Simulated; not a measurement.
# Fe8Sb16, r2SCAN: a self-consistent calculation at fixed positions

Program: an electronic-structure code (development build), plane waves with its own PAW datasets. The cell is strained, with displaced atoms. It was generated, and needn't be a real material.

## Input

Lengths are in Å, energies in eV and positions fractional. Keys for the starting density, mixing and convergence are left out.

```yaml
crystal:
  lattice:
    - [6.057466, 0.090366, -6.427092]
    - [-0.030557, 6.978423, -0.123057]
    - [6.052035, -0.143288, 6.422138]
  atoms:
    - { symbol: Fe, position: [0.967293, 0.000959, 0.987927] }
    - { symbol: Fe, position: [0.501799, 0.981884, 0.486933] }
    - { symbol: Fe, position: [0.230732, 0.986825, 0.796096] }
    - { symbol: Fe, position: [0.738984, 0.002388, 0.2457] }
    - { symbol: Fe, position: [0.120577, 0.51008, 0.379432] }
    - { symbol: Fe, position: [0.62155, 0.485272, 0.865715] }
    - { symbol: Fe, position: [0.384618, 0.491967, 0.127256] }
    - { symbol: Fe, position: [0.875254, 0.518727, 0.607689] }
    - { symbol: Sb, position: [0.095455, 0.373783, 0.081101] }
    - { symbol: Sb, position: [0.595562, 0.31213, 0.57981] }
    - { symbol: Sb, position: [0.339995, 0.349974, 0.848861] }
    - { symbol: Sb, position: [0.838845, 0.364588, 0.352829] }
    - { symbol: Sb, position: [0.377508, 0.645446, 0.408862] }
    - { symbol: Sb, position: [0.140568, 0.66106, 0.641353] }
    - { symbol: Sb, position: [0.88899, 0.628676, 0.905482] }
    - { symbol: Sb, position: [0.651201, 0.690275, 0.153169] }
    - { symbol: Sb, position: [0.215613, 0.129117, 0.479019] }
    - { symbol: Sb, position: [0.751815, 0.136736, 0.971922] }
    - { symbol: Sb, position: [0.469885, 0.143316, 0.215995] }
    - { symbol: Sb, position: [0.999429, 0.137505, 0.726546] }
    - { symbol: Sb, position: [0.985661, 0.864922, 0.279917] }
    - { symbol: Sb, position: [0.549497, 0.835853, 0.800704] }
    - { symbol: Sb, position: [0.269242, 0.844154, 0.026378] }
    - { symbol: Sb, position: [0.779645, 0.853922, 0.555279] }
kpoints:
  mp_grid: { grid: [2, 3, 2], shift: [0.0, 0.5, 0.0] }
magnetization:
  spin_polarized: false
scf:
  occupations: { method: cold, width: 0.0567 }
  lower_state_search: "off"
hamiltonian:
  pseudopotentials: { kind: paw }
  xc: r2scan
basis:
  ecutwfc: 500
```

## Result

- Free energy: -139862.1613 eV per cell, -5827.5901 eV per atom (its zero depends on the PAW datasets)
- Energy extrapolated to zero smearing: -139862.1634 eV per cell
- Valence electrons: 368
- k-points at the start of the run: 8
- Spin: not polarised

Electrons near each atom are the smooth valence density's integral over a sphere (radii in Å: Fe 1.40, Sb 1.40). The spheres may overlap, only waves up to 11 Å⁻¹ are summed, and the values aren't ionic charges.

| Atom | Electrons |
|---|---|
| Fe 1 | 16.07 |
| Fe 2 | 15.64 |
| Fe 3 | 15.94 |
| Fe 4 | 15.97 |
| Fe 5 | 15.66 |
| Fe 6 | 15.58 |
| Fe 7 | 15.59 |
| Fe 8 | 15.73 |
| Sb 9 | 13.03 |
| Sb 10 | 13.03 |
| Sb 11 | 13.07 |
| Sb 12 | 13.10 |
| Sb 13 | 13.11 |
| Sb 14 | 13.13 |
| Sb 15 | 13.12 |
| Sb 16 | 13.08 |
| Sb 17 | 13.00 |
| Sb 18 | 13.40 |
| Sb 19 | 13.09 |
| Sb 20 | 13.22 |
| Sb 21 | 13.12 |
| Sb 22 | 13.04 |
| Sb 23 | 13.16 |
| Sb 24 | 13.11 |

Long-wave Fourier components of the smooth valence density, as its integral over the cell times exp(-iG·r), in electrons:

| h k l | d, Å | Re | Im |
|---|---|---|---|
| 1 0 0 | 8.815 | 6.10 | 7.10 |
| 0 0 1 | 8.806 | 4.48 | 1.28 |
| 0 1 0 | 6.975 | 5.75 | 7.18 |
| 1 0 -1 | 6.422 | -3.75 | -7.05 |
| 1 0 1 | 6.055 | 1.12 | 7.81 |
| 0 1 -1 | 5.552 | 4.92 | -2.50 |
| 1 1 0 | 5.519 | -2.91 | 8.84 |
| 1 -1 0 | 5.422 | 2.56 | 4.80 |
| 0 1 1 | 5.387 | 4.93 | -1.57 |
| 1 1 -1 | 4.811 | -4.61 | -8.75 |
| 1 -1 -1 | 4.642 | 3.60 | -1.25 |
| 1 -1 1 | 4.592 | 76.4 | 18.0 |
| 1 1 1 | 4.553 | 70.7 | 1.55 |
| 2 0 0 | 4.408 | -3.65 | 2.00 |

This state isn't known to be the ground state.
